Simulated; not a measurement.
# NaBr6P, PBE: a self-consistent calculation at fixed positions

Program: an electronic-structure code (development build), plane waves with its own PAW datasets. The cell is a known structure type with other elements put in, then strained and with its atoms displaced. It was generated, and needn't be a real material.

## Input

Lengths are in Å, energies in eV and positions fractional. Keys for the starting density, mixing and convergence are left out.

```yaml
crystal:
  lattice:
    - [0.004802, 4.973473, 5.10929]
    - [4.85227, -0.017689, 5.131781]
    - [4.852093, 4.995786, -0.017512]
  atoms:
    - { symbol: Na, position: [0.50156, 0.52842, 0.483055] }
    - { symbol: Br, position: [0.815506, 0.198114, 0.178692] }
    - { symbol: Br, position: [0.185781, 0.823064, 0.165898] }
    - { symbol: Br, position: [0.186721, 0.794687, 0.808668] }
    - { symbol: Br, position: [0.826485, 0.176263, 0.803525] }
    - { symbol: Br, position: [0.223115, 0.192324, 0.797886] }
    - { symbol: Br, position: [0.797576, 0.812033, 0.207033] }
    - { symbol: P, position: [0.998663, 0.006432, 0.00839] }
kpoints:
  mp_grid: { grid: [3, 3, 3], shift: [0.0, 0.5, 0.5] }
magnetization:
  spin_polarized: false
scf:
  occupations: { method: fermi_dirac }
  lower_state_search: "off"
hamiltonian:
  pseudopotentials: { kind: paw }
  xc: pbe
total_charge: -1
basis:
  ecutwfc: 420
```

## Result

- Free energy: -18921.7501 eV per cell, -2365.2188 eV per atom (its zero depends on the PAW datasets)
- Energy extrapolated to zero smearing: -18921.7156 eV per cell
- Valence electrons: 57
- k-points at the start of the run: 14
- Spin: not polarised

Electrons near each atom are the smooth valence density's integral over a sphere (radii in Å: Na 1.40, Br 1.40, P 1.39). The spheres may overlap, only waves up to 11 Å⁻¹ are summed, and the values aren't ionic charges.

| Atom | Electrons |
|---|---|
| Na 1 | 8.25 |
| Br 2 | 7.03 |
| Br 3 | 7.13 |
| Br 4 | 6.73 |
| Br 5 | 6.83 |
| Br 6 | 6.51 |
| Br 7 | 6.64 |
| P 8 | 8.96 |

Long-wave Fourier components of the smooth valence density, as its integral over the cell times exp(-iG·r), in electrons:

| h k l | d, Å | Re | Im |
|---|---|---|---|
| 0 1 0 | 5.773 | 8.12 | 1.30 |
| 0 0 1 | 5.773 | 7.85 | -0.32 |
| 1 1 1 | 5.747 | 6.99 | 0.56 |
| 1 0 0 | 5.740 | 7.31 | -0.33 |
| 1 1 0 | 5.129 | 23.1 | -1.09 |
| 1 0 1 | 4.993 | 24.9 | -0.28 |
| 0 1 1 | 4.850 | 23.2 | -0.69 |
| 0 1 -1 | 3.592 | 5.86 | -1.63 |
| 2 1 1 | 3.564 | 5.49 | 0.42 |
| 1 2 1 | 3.526 | 4.64 | -1.55 |
| 1 0 -1 | 3.522 | 4.96 | -1.06 |
| 1 1 2 | 3.481 | 6.13 | -2.20 |
| 1 -1 0 | 3.477 | 6.21 | 1.27 |
| 1 2 0 | 3.076 | -5.41 | 2.69 |

This state isn't known to be the ground state.
